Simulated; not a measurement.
# VSrO3, PBEsol with spin-orbit coupling: a self-consistent calculation at fixed positions

Program: an electronic-structure code (development build), plane waves with its own PAW datasets. The cell is a known structure type with other elements put in, at an estimated volume. It was generated, and needn't be a real material.

## Input

Lengths are in Å, energies in eV and positions fractional. Keys for the starting density, mixing and convergence are left out.

```yaml
crystal:
  lattice:
    - [4.030853, 0.0, 0.0]
    - [0.0, 4.030853, 0.0]
    - [0.0, 0.0, 4.030853]
  atoms:
    - { symbol: V, position: [0.0, 0.0, 0.0], spin: 2, spin_axis: [0.0, 0.0, 1.0] }
    - { symbol: Sr, position: [0.5, 0.5, 0.5] }
    - { symbol: O, position: [0.5, 0.0, 0.0] }
    - { symbol: O, position: [0.0, 0.5, 0.0] }
    - { symbol: O, position: [0.0, 0.0, 0.5] }
kpoints:
  mp_grid: { grid: [5, 5, 5], shift: [0.0, 0.0, 0.0] }
magnetization:
  noncollinear: true
  spin_orbit: true
scf:
  occupations: { method: cold, width: 0.1793 }
hamiltonian:
  pseudopotentials: { kind: paw_fr }
  xc: pbesol
basis:
  ecutwfc: 420
```

## Result

- Free energy: -8066.5419 eV per cell, -1613.3084 eV per atom (its zero depends on the PAW datasets)
- Energy extrapolated to zero smearing: -8066.5428 eV per cell
- Valence electrons: 41
- k-points at the start of the run: 18
- Spin: spinor wavefunctions
- Total spin moment of the cell: about (0.0, 0.0, 0.8) μB

Electrons near each atom are the smooth valence density's integral over a sphere (radii in Å: V 1.40, Sr 1.40, O 0.95). The spheres may overlap, only waves up to 11 Å⁻¹ are summed, and the values aren't ionic charges. The spin moments are the program's own, under a smooth weight round each atom that overlaps its neighbours', so an atom can show some of a neighbour's spin and they needn't add up to the total.

| Atom | Electrons | Spin moment (x, y, z), μB |
|---|---|---|
| V 1 | 12.69 | 0.00, 0.00, 0.68 |
| Sr 2 | 7.99 | 0.00, 0.00, 0.00 |
| O 3 | 5.61 | 0.00, 0.00, 0.05 |
| O 4 | 5.61 | 0.00, 0.00, 0.05 |
| O 5 | 5.61 | 0.00, 0.00, 0.05 |

Long-wave Fourier components of the smooth valence density, as its integral over the cell times exp(-iG·r), in electrons:

| h k l | d, Å | Re | Im |
|---|---|---|---|
| 0 0 1 | 4.031 | 8.70 | 0.00 |
| 0 1 0 | 4.031 | 8.70 | 0.00 |
| 1 0 0 | 4.031 | 8.70 | 0.00 |
| 0 1 1 | 2.850 | 7.85 | 0.00 |
| 0 1 -1 | 2.850 | 7.85 | 0.00 |
| 1 0 1 | 2.850 | 7.85 | 0.00 |
| 1 0 -1 | 2.850 | 7.85 | 0.00 |
| 1 1 0 | 2.850 | 7.85 | 0.00 |
| 1 -1 0 | 2.850 | 7.85 | 0.00 |
| 1 1 1 | 2.327 | -7.40 | 0.00 |
| 1 1 -1 | 2.327 | -7.40 | 0.00 |
| 1 -1 1 | 2.327 | -7.40 | 0.00 |
| 1 -1 -1 | 2.327 | -7.40 | 0.00 |
| 0 0 2 | 2.015 | 17.0 | 0.00 |

This state isn't known to be the ground state.
